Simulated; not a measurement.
# Ni, a composed functional: a self-consistent calculation at fixed positions

Program: an electronic-structure code (development build), plane waves with its own PAW datasets. The system is an isolated atom, molecule or cluster in a periodic box.

## Input

Lengths are in Å, energies in eV and positions fractional. Keys for the starting density, mixing and convergence are left out.

```yaml
crystal:
  lattice:
    - [8.537428, 0.0, 0.0]
    - [0.0, 8.934857, 0.0]
    - [0.0, 0.0, 8.428706]
  atoms:
    - { symbol: Ni, position: [0.5, 0.5, 0.5], spin: 2.0 }
kpoints:
  mp_grid: { grid: [1, 1, 1], shift: [0.0, 0.0, 0.0] }
magnetization:
  spin_polarized: true
scf:
  occupations: { method: gaussian, width: 0.021 }
hamiltonian:
  pseudopotentials: { kind: paw }
  xc: { exchange: r2scan, correlation: pbesol }
basis:
  ecutwfc: 500
```

## Result

- Free energy: -5844.9441 eV per cell, -5844.9441 eV per atom (its zero depends on the PAW datasets)
- Energy extrapolated to zero smearing: -5844.9441 eV per cell
- Valence electrons: 18
- k-points at the start of the run: 1
- Spin: collinear
- Total spin moment of the cell: about 2.0 μB

Electrons near each atom are the smooth valence density's integral over a sphere (radii in Å: Ni 1.38). The spheres may overlap, only waves up to 11 Å⁻¹ are summed, and the values aren't ionic charges. The spin moments are the program's own, from other spheres that don't overlap.

| Atom | Electrons | Spin moment, μB |
|---|---|---|
| Ni 1 | 16.70 | 2.00 |

Long-wave Fourier components of the smooth valence density, as its integral over the cell times exp(-iG·r), in electrons:

| h k l | d, Å | Re | Im |
|---|---|---|---|
| 0 1 0 | 8.935 | -17.3 | 0.00 |
| 1 0 0 | 8.537 | -17.2 | 0.00 |
| 0 0 1 | 8.429 | -17.1 | 0.00 |
| 1 1 0 | 6.173 | 16.6 | 0.00 |
| 1 -1 0 | 6.173 | 16.6 | 0.00 |
| 0 1 1 | 6.131 | 16.5 | 0.00 |
| 0 1 -1 | 6.131 | 16.5 | 0.00 |
| 1 0 1 | 5.998 | 16.5 | 0.00 |
| 1 0 -1 | 5.998 | 16.5 | 0.00 |
| 1 1 1 | 4.980 | -15.9 | 0.00 |
| 1 1 -1 | 4.980 | -15.9 | 0.00 |
| 1 -1 1 | 4.980 | -15.9 | 0.00 |
| 1 -1 -1 | 4.980 | -15.9 | 0.00 |
| 0 2 0 | 4.467 | 15.5 | 0.00 |

This state isn't known to be the ground state.
